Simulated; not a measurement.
# Zn2Mn4O8, PBE +U: a self-consistent calculation at fixed positions

Program: an electronic-structure code (development build), plane waves with its own PAW datasets. The cell is strained, with displaced atoms. It was generated, and needn't be a real material.

## Input

Lengths are in Å, energies in eV and positions fractional. Keys for the starting density, mixing and convergence are left out.

```yaml
crystal:
  lattice:
    - [0.086342, 5.570967, 0.09241]
    - [5.588237, 0.086342, 0.062388]
    - [2.786939, 2.754074, -4.459888]
  atoms:
    - { symbol: Zn, position: [0.984448, 0.003672, 0.996799] }
    - { symbol: Zn, position: [0.779031, 0.244442, 0.466552] }
    - { symbol: Mn, position: [0.867986, 0.635456, 0.740258], spin: 4.5 }
    - { symbol: Mn, position: [0.378055, 0.654199, 0.241153], spin: 4.5 }
    - { symbol: Mn, position: [0.364558, 0.614643, 0.770548], spin: 4.5 }
    - { symbol: Mn, position: [0.37894, 0.121939, 0.248214], spin: 4.5 }
    - { symbol: O, position: [0.629894, 0.434491, 0.202142] }
    - { symbol: O, position: [0.122557, 0.419424, 0.739447] }
    - { symbol: O, position: [0.139095, 0.396577, 0.250826] }
    - { symbol: O, position: [0.165598, 0.88711, 0.723039] }
    - { symbol: O, position: [0.123627, 0.856761, 0.268891] }
    - { symbol: O, position: [0.586619, 0.399788, 0.802109] }
    - { symbol: O, position: [0.56494, 0.868112, 0.304883] }
    - { symbol: O, position: [0.596408, 0.841759, 0.802615] }
kpoints:
  mp_grid: { grid: [4, 4, 4], shift: [0.5, 0.0, 0.0] }
magnetization:
  spin_polarized: true
scf:
  occupations: { method: fermi_dirac }
hamiltonian:
  pseudopotentials: { kind: paw }
  xc: pbe
  hubbard:
    projectors: all-electron-ortho-atomic
    sites: [{ species: Mn, l: d, u_eff: 1.25 }]
basis:
  ecutwfc: 420
```

## Result

- Free energy: -26770.5723 eV per cell, -1912.1837 eV per atom (its zero depends on the PAW datasets)
- Energy extrapolated to zero smearing: -26770.5642 eV per cell
- Valence electrons: 132
- k-points at the start of the run: 32
- Spin: collinear
- Total spin moment of the cell: about 0.0 μB

Electrons near each atom are the smooth valence density's integral over a sphere (radii in Å: Zn 1.40, Mn 1.40, O 0.95). The spheres may overlap, only waves up to 11 Å⁻¹ are summed, and the values aren't ionic charges. The spin moments are the program's own, from other spheres that don't overlap.

| Atom | Electrons | Spin moment, μB |
|---|---|---|
| Zn 1 | 11.82 | 0.00 |
| Zn 2 | 11.89 | 0.01 |
| Mn 3 | 15.45 | -3.02 |
| Mn 4 | 15.87 | 2.92 |
| Mn 5 | 15.98 | 2.82 |
| Mn 6 | 15.41 | -2.91 |
| O 7 | 5.77 | -0.03 |
| O 8 | 5.78 | 0.04 |
| O 9 | 5.80 | 0.07 |
| O 10 | 5.77 | -0.02 |
| O 11 | 5.81 | -0.03 |
| O 12 | 5.87 | -0.02 |
| O 13 | 5.86 | 0.02 |
| O 14 | 5.78 | 0.04 |

Long-wave Fourier components of the smooth valence density, as the integral over the cell of the density times exp(-iG·r), in electrons:

| h k l | d, Å | Re | Im |
|---|---|---|---|
| 1 0 0 | 4.815 | -9.86 | -11.1 |
| 0 1 0 | 4.802 | -9.69 | 14.1 |
| 0 1 1 | 4.711 | -12.8 | -10.9 |
| 1 0 1 | 4.677 | -11.9 | 9.81 |
| 0 0 1 | 4.535 | 3.19 | -2.02 |
| 1 1 1 | 4.004 | 0.25 | 0.21 |
| 1 -1 0 | 3.884 | -2.00 | 3.33 |
| 1 1 0 | 3.061 | 16.8 | -4.80 |
| 1 -1 -1 | 2.961 | 17.9 | -5.40 |
| 1 1 2 | 2.945 | 16.6 | 4.65 |
| 1 -1 1 | 2.939 | 17.7 | 5.41 |
| 0 2 1 | 2.793 | 16.9 | 4.37 |
| 2 0 1 | 2.783 | 16.2 | -2.95 |
| 1 0 -1 | 2.694 | 13.1 | -18.7 |

This state isn't known to be the ground state.
